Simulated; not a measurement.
# B2Yb2Rh6, r2SCAN: a self-consistent calculation at fixed positions

Program: an electronic-structure code (development build), plane waves with its own PAW datasets. The cell is strained, with displaced atoms. It was generated, and needn't be a real material.

## Input

Lengths are in Å, energies in eV and positions fractional. Keys for the starting density, mixing and convergence are left out.

```yaml
crystal:
  lattice:
    - [8.092521, 0.001399, 0.062368]
    - [0.000699, 4.045105, -0.01315]
    - [0.031184, -0.01315, 4.028046]
  atoms:
    - { symbol: B, position: [0.260297, 0.481855, 0.501763] }
    - { symbol: B, position: [0.777688, 0.483636, 0.468512] }
    - { symbol: Yb, position: [0.984774, 0.012001, 0.021712] }
    - { symbol: Yb, position: [0.493306, 0.977758, 0.017815] }
    - { symbol: Rh, position: [0.985984, 0.536426, 0.446545] }
    - { symbol: Rh, position: [0.50498, 0.510223, 0.469195] }
    - { symbol: Rh, position: [0.239843, 0.976119, 0.500421] }
    - { symbol: Rh, position: [0.762967, 0.012029, 0.51145] }
    - { symbol: Rh, position: [0.246368, 0.534422, 0.955343] }
    - { symbol: Rh, position: [0.751594, 0.54026, 0.034892] }
kpoints:
  mp_grid: { grid: [3, 5, 5], shift: [0.5, 0.0, 0.5] }
magnetization:
  spin_polarized: false
scf:
  occupations: { method: gaussian, width: 0.0611 }
  lower_state_search: standard
hamiltonian:
  pseudopotentials: { kind: paw }
  xc: r2scan
basis:
  ecutwfc: 500
```

## Result

- Free energy: -66418.8255 eV per cell, -6641.8826 eV per atom (its zero depends on the PAW datasets)
- Energy extrapolated to zero smearing: -66418.8078 eV per cell
- Valence electrons: 156
- k-points at the start of the run: 38
- Spin: not polarised

Electrons near each atom are the smooth valence density's integral over a sphere (radii in Å: B 1.15, Yb 1.40, Rh 1.40). The spheres may overlap, only waves up to 11 Å⁻¹ are summed, and the values aren't ionic charges.

| Atom | Electrons |
|---|---|
| B 1 | 3.85 |
| B 2 | 4.72 |
| Yb 3 | 22.46 |
| Yb 4 | 22.32 |
| Rh 5 | 17.09 |
| Rh 6 | 16.66 |
| Rh 7 | 16.74 |
| Rh 8 | 16.82 |
| Rh 9 | 16.80 |
| Rh 10 | 16.95 |

Long-wave Fourier components of the smooth valence density, as the integral over the cell of the density times exp(-iG·r), in electrons:

| h k l | d, Å | Re | Im |
|---|---|---|---|
| 1 0 0 | 8.092 | 2.98 | 3.04 |
| 2 0 0 | 4.046 | 7.90 | 7.82 |
| 0 1 0 | 4.045 | 8.82 | 11.7 |
| 0 0 1 | 4.028 | 8.03 | -10.2 |
| 1 0 1 | 3.628 | 5.08 | -2.24 |
| 1 1 0 | 3.619 | 3.90 | -2.06 |
| 1 -1 0 | 3.618 | -0.68 | 1.52 |
| 1 0 -1 | 3.584 | -7.40 | 1.86 |
| 2 0 1 | 2.877 | 15.7 | -8.44 |
| 0 1 -1 | 2.863 | 12.7 | 0.62 |
| 2 1 0 | 2.861 | 13.5 | 1.94 |
| 2 -1 0 | 2.860 | 13.3 | 4.42 |
| 0 1 1 | 2.845 | 14.6 | 4.07 |
| 2 0 -1 | 2.833 | 13.2 | 12.3 |

This state isn't known to be the ground state.
